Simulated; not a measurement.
# Ga2CdSe4, PBEsol: a self-consistent calculation at fixed positions

Program: an electronic-structure code (development build), plane waves with its own PAW datasets. The cell is a known structure type with other elements put in, at an estimated volume. It was generated, and needn't be a real material.

## Input

Lengths are in Å, energies in eV and positions fractional. Keys for the starting density, mixing and convergence are left out.

```yaml
crystal:
  lattice:
    - [0.0, 5.80868, 0.0]
    - [5.80868, 0.0, 0.0]
    - [2.90434, 2.90434, -5.247188]
  atoms:
    - { symbol: Ga, position: [0.5, 0.5, 0.0] }
    - { symbol: Ga, position: [0.75, 0.25, 0.5] }
    - { symbol: Cd, position: [0.0, 0.0, 0.0] }
    - { symbol: Se, position: [0.4, 0.41, 0.72] }
    - { symbol: Se, position: [0.59, 0.12, 0.28] }
    - { symbol: Se, position: [0.88, 0.87, 0.72] }
    - { symbol: Se, position: [0.13, 0.6, 0.28] }
kpoints:
  mp_grid: { grid: [4, 4, 4], shift: [0.0, 0.0, 0.0] }
magnetization:
  spin_polarized: false
scf:
  occupations: { method: methfessel_paxton, width: 0.0662 }
  lower_state_search: "off"
hamiltonian:
  pseudopotentials: { kind: paw }
  xc: pbesol
basis:
  ecutwfc: 420
```

## Result

- Free energy: -37371.3991 eV per cell, -5338.7713 eV per atom (its zero depends on the PAW datasets)
- Energy extrapolated to zero smearing: -37371.3991 eV per cell
- Valence electrons: 110
- k-points at the start of the run: 14
- Spin: not polarised

Electrons near each atom are the smooth valence density's integral over a sphere (radii in Å: Ga 1.40, Cd 1.40, Se 1.40). The spheres may overlap, only waves up to 11 Å⁻¹ are summed, and the values aren't ionic charges.

| Atom | Electrons |
|---|---|
| Ga 1 | 12.14 |
| Ga 2 | 12.20 |
| Cd 3 | 18.79 |
| Se 4 | 15.08 |
| Se 5 | 15.08 |
| Se 6 | 15.08 |
| Se 7 | 15.08 |

Long-wave Fourier components of the smooth valence density, as its integral over the cell times exp(-iG·r), in electrons:

| h k l | d, Å | Re | Im |
|---|---|---|---|
| 0 0 1 | 5.247 | 6.77 | 0.00 |
| 0 1 0 | 5.082 | 2.66 | -9.74 |
| 0 1 1 | 5.082 | 2.66 | 9.74 |
| 1 0 0 | 5.082 | 2.66 | 9.74 |
| 1 0 1 | 5.082 | 2.66 | -9.74 |
| 1 1 1 | 4.107 | 16.2 | 0.00 |
| 1 -1 0 | 4.107 | 16.2 | 0.00 |
| 1 1 0 | 3.234 | 32.8 | 44.4 |
| 1 1 2 | 3.234 | 32.8 | -44.4 |
| 1 -1 1 | 3.234 | 32.8 | 44.4 |
| 1 -1 -1 | 3.234 | 32.8 | -44.4 |
| 0 1 2 | 2.997 | 8.03 | -9.54 |
| 0 1 -1 | 2.997 | 8.03 | 9.54 |
| 1 0 2 | 2.997 | 8.03 | 9.54 |

This state isn't known to be the ground state.
